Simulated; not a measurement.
# I6Cs2Te, PBE: a self-consistent calculation at fixed positions

Program: an electronic-structure code (development build), plane waves with its own PAW datasets. The cell matches entry 1534979 of the Crystallography Open Database, at 1.022 times its volume per atom.

## Input

Lengths are in Å, energies in eV and positions fractional. Keys for the starting density, mixing and convergence are left out.

```yaml
crystal:
  lattice:
    - [0.0, 5.893592, 5.893592]
    - [5.893592, 0.0, 5.893592]
    - [5.893592, 5.893592, 0.0]
  atoms:
    - { symbol: I, position: [0.75, 0.25, 0.25] }
    - { symbol: I, position: [0.25, 0.75, 0.25] }
    - { symbol: I, position: [0.25, 0.75, 0.75] }
    - { symbol: I, position: [0.75, 0.25, 0.75] }
    - { symbol: I, position: [0.25, 0.25, 0.75] }
    - { symbol: I, position: [0.75, 0.75, 0.25] }
    - { symbol: Cs, position: [0.25, 0.25, 0.25] }
    - { symbol: Cs, position: [0.75, 0.75, 0.75] }
    - { symbol: Te, position: [0.0, 0.0, 0.0] }
kpoints:
  mp_grid: { grid: [3, 3, 3], shift: [0.0, 0.0, 0.0] }
magnetization:
  spin_polarized: false
scf:
  occupations: { method: fermi_dirac }
  lower_state_search: "off"
hamiltonian:
  pseudopotentials: { kind: paw }
  xc: pbe
basis:
  ecutwfc: 420
```

## Result

- Free energy: -63406.3631 eV per cell, -7045.1515 eV per atom (its zero depends on the PAW datasets)
- Energy extrapolated to zero smearing: -63406.3627 eV per cell
- Valence electrons: 136
- k-points at the start of the run: 4
- Spin: not polarised

Electrons near each atom are the smooth valence density's integral over a sphere (radii in Å: I 1.40, Cs 1.40, Te 1.40). The spheres may overlap, only waves up to 11 Å⁻¹ are summed, and the values aren't ionic charges.

| Atom | Electrons |
|---|---|
| I 1 | 15.07 |
| I 2 | 15.07 |
| I 3 | 15.07 |
| I 4 | 15.07 |
| I 5 | 15.07 |
| I 6 | 15.07 |
| Cs 7 | 6.68 |
| Cs 8 | 6.68 |
| Te 9 | 13.82 |

Long-wave Fourier components of the smooth valence density, as its integral over the cell times exp(-iG·r), in electrons:

| h k l | d, Å | Re | Im |
|---|---|---|---|
| 0 0 1 | 6.805 | 14.0 | 0.00 |
| 0 1 0 | 6.805 | 14.0 | 0.00 |
| 1 0 0 | 6.805 | 14.0 | 0.00 |
| 1 1 1 | 6.805 | 14.0 | 0.00 |
| 0 1 1 | 5.894 | 29.7 | 0.00 |
| 1 0 1 | 5.894 | 29.7 | 0.00 |
| 1 1 0 | 5.894 | 29.7 | 0.00 |
| 0 1 -1 | 4.167 | -4.30 | 0.00 |
| 1 0 -1 | 4.167 | -4.30 | 0.00 |
| 1 1 2 | 4.167 | -4.30 | 0.00 |
| 1 2 1 | 4.167 | -4.30 | 0.00 |
| 1 -1 0 | 4.167 | -4.30 | 0.00 |
| 2 1 1 | 4.167 | -4.30 | 0.00 |
| 1 1 -1 | 3.554 | 10.5 | 0.00 |

This state isn't known to be the ground state.
